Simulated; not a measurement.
# Ta2O7SrLi2, r2SCAN: a self-consistent calculation at fixed positions

Program: an electronic-structure code (development build), plane waves with its own PAW datasets. The cell is strained, with displaced atoms. It was generated, and needn't be a real material.

## Input

Lengths are in Å, energies in eV and positions fractional. Keys for the starting density, mixing and convergence are left out.

```yaml
crystal:
  lattice:
    - [0.004396, 3.980738, 0.005897]
    - [3.970793, 0.004396, 0.004634]
    - [1.976917, 1.97898, -9.172828]
  atoms:
    - { symbol: Ta, position: [0.388135, 0.380347, 0.229307] }
    - { symbol: Ta, position: [0.633874, 0.61674, 0.765307] }
    - { symbol: O, position: [0.286171, 0.301213, 0.430561] }
    - { symbol: O, position: [0.691245, 0.726082, 0.571327] }
    - { symbol: O, position: [0.583636, 0.108187, 0.796759] }
    - { symbol: O, position: [0.092531, 0.606026, 0.795627] }
    - { symbol: O, position: [0.374613, 0.908742, 0.20122] }
    - { symbol: O, position: [0.884901, 0.399769, 0.198578] }
    - { symbol: Sr, position: [0.003752, 0.987206, 0.00505] }
    - { symbol: O, position: [0.484235, 0.516705, 0.999677] }
    - { symbol: Li, position: [0.715543, 0.235917, 0.517045] }
    - { symbol: Li, position: [0.253375, 0.741915, 0.509658] }
kpoints:
  mp_grid: { grid: [5, 5, 2], shift: [0.5, 0.5, 0.5] }
magnetization:
  spin_polarized: false
scf:
  occupations: { method: fermi_dirac }
  lower_state_search: "off"
hamiltonian:
  pseudopotentials: { kind: paw }
  xc: r2scan
basis:
  ecutwfc: 500
```

## Result

- Free energy: -27852.0017 eV per cell, -2321.0001 eV per atom (its zero depends on the PAW datasets)
- Energy extrapolated to zero smearing: -27852.0017 eV per cell
- Valence electrons: 84
- k-points at the start of the run: 25
- Spin: not polarised

Electrons near each atom are the smooth valence density's integral over a sphere (radii in Å: Ta 1.40, O 0.95, Sr 1.40, Li 1.40). The spheres may overlap, only waves up to 11 Å⁻¹ are summed, and the values aren't ionic charges.

| Atom | Electrons |
|---|---|
| Ta 1 | 11.91 |
| Ta 2 | 12.07 |
| O 3 | 5.81 |
| O 4 | 5.88 |
| O 5 | 5.81 |
| O 6 | 5.82 |
| O 7 | 5.82 |
| O 8 | 5.82 |
| Sr 9 | 8.05 |
| O 10 | 5.77 |
| Li 11 | 3.13 |
| Li 12 | 3.15 |

Long-wave Fourier components of the smooth valence density, as the integral over the cell of the density times exp(-iG·r), in electrons:

| h k l | d, Å | Re | Im |
|---|---|---|---|
| 0 0 1 | 9.178 | 8.44 | 0.36 |
| 0 0 2 | 4.589 | -11.9 | -2.26 |
| 1 0 0 | 3.893 | -14.3 | -0.59 |
| 1 0 1 | 3.888 | -12.8 | -0.68 |
| 0 1 0 | 3.883 | -13.4 | 0.83 |
| 0 1 1 | 3.879 | -13.7 | 0.31 |
| 1 0 -1 | 3.341 | 16.2 | -0.32 |
| 0 1 -1 | 3.334 | 14.8 | 0.60 |
| 1 0 2 | 3.332 | 13.1 | -0.80 |
| 0 1 2 | 3.327 | 13.8 | 0.55 |
| 0 0 3 | 3.059 | -15.3 | -0.25 |
| 1 1 1 | 2.814 | 8.35 | -2.29 |
| 1 -1 0 | 2.808 | 8.23 | -1.65 |
| 1 0 -2 | 2.703 | 0.92 | -1.41 |

This state isn't known to be the ground state.
